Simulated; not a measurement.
# O8Mo2Cu2, RPBE: a self-consistent calculation at fixed positions

Program: an electronic-structure code (development build), plane waves with its own PAW datasets. The cell matches entry 1535336 of the Crystallography Open Database, at 0.978 times its volume per atom.

## Input

Lengths are in Å, energies in eV and positions fractional. Keys for the starting density, mixing and convergence are left out.

```yaml
crystal:
  lattice:
    - [4.700738, 0.0, 0.0]
    - [-0.215377, 4.83031, 0.0]
    - [-0.911943, 0.064359, 5.747046]
  atoms:
    - { symbol: O, position: [0.7872, 0.5738, 0.3783] }
    - { symbol: O, position: [0.2128, 0.4262, 0.6217] }
    - { symbol: Mo, position: [0.03598, 0.25649, 0.32487] }
    - { symbol: Mo, position: [0.96402, 0.74351, 0.67513] }
    - { symbol: O, position: [0.2202, 0.953, 0.4055] }
    - { symbol: O, position: [0.7798, 0.047, 0.5945] }
    - { symbol: Cu, position: [0.48962, 0.24404, 0.84441] }
    - { symbol: Cu, position: [0.51038, 0.75596, 0.15559] }
    - { symbol: O, position: [0.2496, 0.4282, 0.1465] }
    - { symbol: O, position: [0.7504, 0.5718, 0.8535] }
    - { symbol: O, position: [0.7348, 0.1009, 0.1212] }
    - { symbol: O, position: [0.2652, 0.8991, 0.8788] }
kpoints:
  mp_grid: { grid: [4, 4, 3], shift: [0.5, 0.0, 0.5] }
magnetization:
  spin_polarized: false
scf:
  occupations: { method: fermi_dirac }
  lower_state_search: "off"
hamiltonian:
  pseudopotentials: { kind: paw }
  xc: rpbe
basis:
  ecutwfc: 420
```

## Result

- Free energy: -27737.4470 eV per cell, -2311.4539 eV per atom (its zero depends on the PAW datasets)
- Energy extrapolated to zero smearing: -27737.3706 eV per cell
- Valence electrons: 114
- k-points at the start of the run: 24
- Spin: not polarised

Electrons near each atom are the smooth valence density's integral over a sphere (radii in Å: O 0.95, Mo 1.40, Cu 1.40). The spheres may overlap, only waves up to 11 Å⁻¹ are summed, and the values aren't ionic charges.

| Atom | Electrons |
|---|---|
| O 1 | 5.78 |
| O 2 | 5.78 |
| Mo 3 | 14.21 |
| Mo 4 | 14.21 |
| O 5 | 5.76 |
| O 6 | 5.76 |
| Cu 7 | 18.97 |
| Cu 8 | 18.97 |
| O 9 | 5.79 |
| O 10 | 5.79 |
| O 11 | 5.76 |
| O 12 | 5.76 |

Long-wave Fourier components of the smooth valence density, as the integral over the cell of the density times exp(-iG·r), in electrons:

| h k l | d, Å | Re | Im |
|---|---|---|---|
| 0 0 1 | 5.747 | 6.55 | 0.00 |
| 0 1 0 | 4.830 | 0.07 | 0.00 |
| 1 0 0 | 4.638 | -9.55 | 0.00 |
| 1 0 -1 | 3.921 | -28.0 | 0.00 |
| 0 1 1 | 3.718 | 7.00 | 0.00 |
| 0 1 -1 | 3.677 | -7.17 | 0.00 |
| 1 -1 0 | 3.418 | 2.95 | 0.00 |
| 1 0 1 | 3.362 | -29.4 | 0.00 |
| 1 1 0 | 3.277 | -8.38 | 0.00 |
| 1 -1 -1 | 3.111 | -41.4 | 0.00 |
| 1 1 -1 | 2.982 | 35.8 | 0.00 |
| 0 0 2 | 2.873 | -17.4 | 0.00 |
| 1 -1 1 | 2.791 | 32.0 | 0.00 |
| 1 1 1 | 2.729 | -30.5 | 0.00 |

This state isn't known to be the ground state.
